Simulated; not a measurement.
# Sn4Sr, a composed functional: a self-consistent calculation at fixed positions

Program: an electronic-structure code (development build), plane waves with its own PAW datasets. The cell is a known structure type with other elements put in, then strained and with its atoms displaced. It was generated, and needn't be a real material.

## Input

Lengths are in Å, energies in eV and positions fractional. Keys for the starting density, mixing and convergence are left out.

```yaml
crystal:
  lattice:
    - [0.016011, 4.871251, -0.01155]
    - [4.920715, 0.016011, 0.039482]
    - [2.421564, 2.457321, -5.739419]
  atoms:
    - { symbol: Sn, position: [0.761758, 0.253949, 0.489311] }
    - { symbol: Sn, position: [0.246055, 0.759555, 0.500378] }
    - { symbol: Sn, position: [0.388862, 0.3759, 0.246114] }
    - { symbol: Sn, position: [0.637231, 0.646215, 0.74056] }
    - { symbol: Sr, position: [0.990559, 0.999745, 0.999498] }
kpoints:
  mp_grid: { grid: [4, 4, 3], shift: [0.5, 0.5, 0.5] }
magnetization:
  spin_polarized: false
scf:
  occupations: { method: fermi_dirac, width: 0.0197 }
  lower_state_search: "off"
hamiltonian:
  pseudopotentials: { kind: paw }
  xc: { exchange: { b88: 0.3, slater: 0.7 }, correlation: vwn5 }
basis:
  ecutwfc: 420
```

## Result

- Free energy: -27278.0904 eV per cell, -5455.6181 eV per atom (its zero depends on the PAW datasets)
- Energy extrapolated to zero smearing: -27278.0870 eV per cell
- Valence electrons: 66
- k-points at the start of the run: 24
- Spin: not polarised

Electrons near each atom are the smooth valence density's integral over a sphere (radii in Å: Sn 1.40, Sr 1.40). The spheres may overlap, only waves up to 11 Å⁻¹ are summed, and the values aren't ionic charges.

| Atom | Electrons |
|---|---|
| Sn 1 | 12.41 |
| Sn 2 | 12.41 |
| Sn 3 | 12.45 |
| Sn 4 | 12.46 |
| Sr 5 | 8.00 |

Long-wave Fourier components of the smooth valence density, as the integral over the cell of the density times exp(-iG·r), in electrons:

| h k l | d, Å | Re | Im |
|---|---|---|---|
| 0 0 1 | 5.753 | -16.4 | -0.76 |
| 0 1 0 | 4.551 | -7.16 | 0.99 |
| 0 1 1 | 4.498 | -10.3 | 0.48 |
| 1 0 1 | 4.494 | -8.49 | 1.01 |
| 1 0 0 | 4.478 | -7.53 | 1.62 |
| 1 1 1 | 3.473 | 5.25 | -1.02 |
| 1 -1 0 | 3.450 | 5.34 | -0.24 |
| 0 1 -1 | 3.049 | 17.5 | -1.43 |
| 1 0 2 | 3.020 | 16.3 | 0.32 |
| 1 0 -1 | 3.006 | 14.8 | -1.10 |
| 0 1 2 | 3.001 | 17.2 | 0.23 |
| 1 1 0 | 2.984 | 19.8 | -0.67 |
| 1 -1 1 | 2.978 | 19.3 | 1.05 |
| 1 1 2 | 2.963 | 21.0 | 0.24 |

This state isn't known to be the ground state.
